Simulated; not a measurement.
# C2H4Cl2Br2, PBE: a self-consistent calculation at fixed positions

Program: an electronic-structure code (development build), plane waves with its own PAW datasets. The cell is a known structure type with other elements put in, then strained and with its atoms displaced. It was generated, and needn't be a real material.

## Input

Lengths are in Å, energies in eV and positions fractional. Keys for the starting density, mixing and convergence are left out.

```yaml
crystal:
  lattice:
    - [7.36614, -0.030707, -0.001181]
    - [-0.01882, 4.516569, -0.011418]
    - [-1.708075, -0.006012, 5.196799]
  atoms:
    - { symbol: C, position: [0.189885, 0.848024, 0.352022] }
    - { symbol: C, position: [0.810108, 0.364739, 0.639319] }
    - { symbol: H, position: [0.145005, 0.601186, 0.283773] }
    - { symbol: H, position: [0.848068, 0.106004, 0.706074] }
    - { symbol: H, position: [0.269418, 0.886393, 0.575526] }
    - { symbol: H, position: [0.734252, 0.392942, 0.424967] }
    - { symbol: Cl, position: [0.371858, 0.989799, 0.169659] }
    - { symbol: Cl, position: [0.634434, 0.50603, 0.835281] }
    - { symbol: Br, position: [0.007508, 0.047776, 0.248852] }
    - { symbol: Br, position: [0.992174, 0.530241, 0.732645] }
kpoints:
  mp_grid: { grid: [3, 4, 4], shift: [0.5, 0.0, 0.0] }
magnetization:
  spin_polarized: false
scf:
  occupations: { method: methfessel_paxton, width: 0.0123 }
  lower_state_search: "off"
hamiltonian:
  pseudopotentials: { kind: paw }
  xc: pbe
basis:
  ecutwfc: 420
```

## Result

- Free energy: -8285.2952 eV per cell, -828.5295 eV per atom (its zero depends on the PAW datasets)
- Energy extrapolated to zero smearing: -8285.2952 eV per cell
- Valence electrons: 40
- k-points at the start of the run: 26
- Spin: not polarised

Electrons near each atom are the smooth valence density's integral over a sphere (radii in Å: C 1.06, H 0.66, Cl 1.28, Br 1.40). The spheres may overlap, only waves up to 11 Å⁻¹ are summed, and the values aren't ionic charges.

| Atom | Electrons |
|---|---|
| C 1 | 4.43 |
| C 2 | 4.65 |
| H 3 | 0.77 |
| H 4 | 0.73 |
| H 5 | 0.75 |
| H 6 | 0.81 |
| Cl 7 | 6.17 |
| Cl 8 | 6.17 |
| Br 9 | 6.82 |
| Br 10 | 7.08 |

Long-wave Fourier components of the smooth valence density, as its integral over the cell times exp(-iG·r), in electrons:

| h k l | d, Å | Re | Im |
|---|---|---|---|
| 1 0 0 | 6.997 | 6.77 | 0.22 |
| 0 0 1 | 5.197 | -0.91 | -0.22 |
| 1 0 -1 | 4.983 | 6.98 | -0.11 |
| 0 1 0 | 4.516 | -0.41 | 0.22 |
| 1 -1 0 | 3.811 | -5.95 | -9.61 |
| 1 1 0 | 3.778 | 5.25 | -10.9 |
| 1 0 1 | 3.660 | -15.0 | 0.01 |
| 2 0 0 | 3.499 | 0.99 | 0.05 |
| 2 0 -1 | 3.443 | 0.49 | 0.01 |
| 0 1 -1 | 3.417 | -1.59 | 14.9 |
| 0 1 1 | 3.400 | 2.53 | -14.5 |
| 1 -1 -1 | 3.350 | 3.53 | 1.54 |
| 1 1 -1 | 3.343 | -2.92 | 1.89 |
| 1 -1 1 | 2.856 | 3.26 | -1.23 |

This state isn't known to be the ground state.
